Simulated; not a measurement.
# YSb, PBEsol: a self-consistent calculation at fixed positions

Program: an electronic-structure code (development build), plane waves with its own PAW datasets. The cell is a known structure type with other elements put in, then strained and with its atoms displaced. It was generated, and needn't be a real material.

## Input

Lengths are in Å, energies in eV and positions fractional. Keys for the starting density, mixing and convergence are left out.

```yaml
crystal:
  lattice:
    - [-0.021304, 2.918726, 2.890161]
    - [3.048003, 0.001148, 2.86771]
    - [3.206658, 3.05493, -0.157507]
  atoms:
    - { symbol: "Y", position: [0.955862, 0.033387, 0.010107] }
    - { symbol: Sb, position: [0.52828, 0.477176, 0.509136] }
kpoints:
  mp_grid: { grid: [5, 5, 5], shift: [0.0, 0.5, 0.5] }
magnetization:
  spin_polarized: false
scf:
  occupations: { method: fermi_dirac }
  lower_state_search: "off"
hamiltonian:
  pseudopotentials: { kind: paw }
  xc: pbesol
basis:
  ecutwfc: 420
```

## Result

- Free energy: -10205.2842 eV per cell, -5102.6421 eV per atom (its zero depends on the PAW datasets)
- Energy extrapolated to zero smearing: -10205.2805 eV per cell
- Valence electrons: 26
- k-points at the start of the run: 63
- Spin: not polarised

Electrons near each atom are the smooth valence density's integral over a sphere (radii in Å: Y 1.40, Sb 1.40). The spheres may overlap, only waves up to 11 Å⁻¹ are summed, and the values aren't ionic charges.

| Atom | Electrons |
|---|---|
| Y 1 | 8.93 |
| Sb 2 | 13.39 |

Long-wave Fourier components of the smooth valence density, as its integral over the cell times exp(-iG·r), in electrons:

| h k l | d, Å | Re | Im |
|---|---|---|---|
| 0 0 1 | 3.666 | -4.00 | 0.19 |
| 1 0 0 | 3.451 | -3.99 | 3.45 |
| 0 1 0 | 3.425 | -3.92 | -2.69 |
| 1 1 1 | 3.418 | -3.86 | 0.94 |
| 0 1 1 | 3.132 | 14.5 | -0.68 |
| 1 0 1 | 2.982 | 13.6 | -0.99 |
| 1 1 0 | 2.952 | 13.9 | 0.04 |
| 1 0 -1 | 2.212 | 9.73 | 0.36 |
| 1 1 2 | 2.207 | 9.85 | -1.19 |
| 0 1 -1 | 2.145 | 9.35 | 0.79 |
| 1 -1 0 | 2.115 | 8.72 | -0.47 |
| 1 2 1 | 2.089 | 9.16 | -0.32 |
| 2 1 1 | 2.054 | 8.64 | -0.76 |
| 0 1 2 | 1.933 | -2.98 | -1.03 |

This state isn't known to be the ground state.
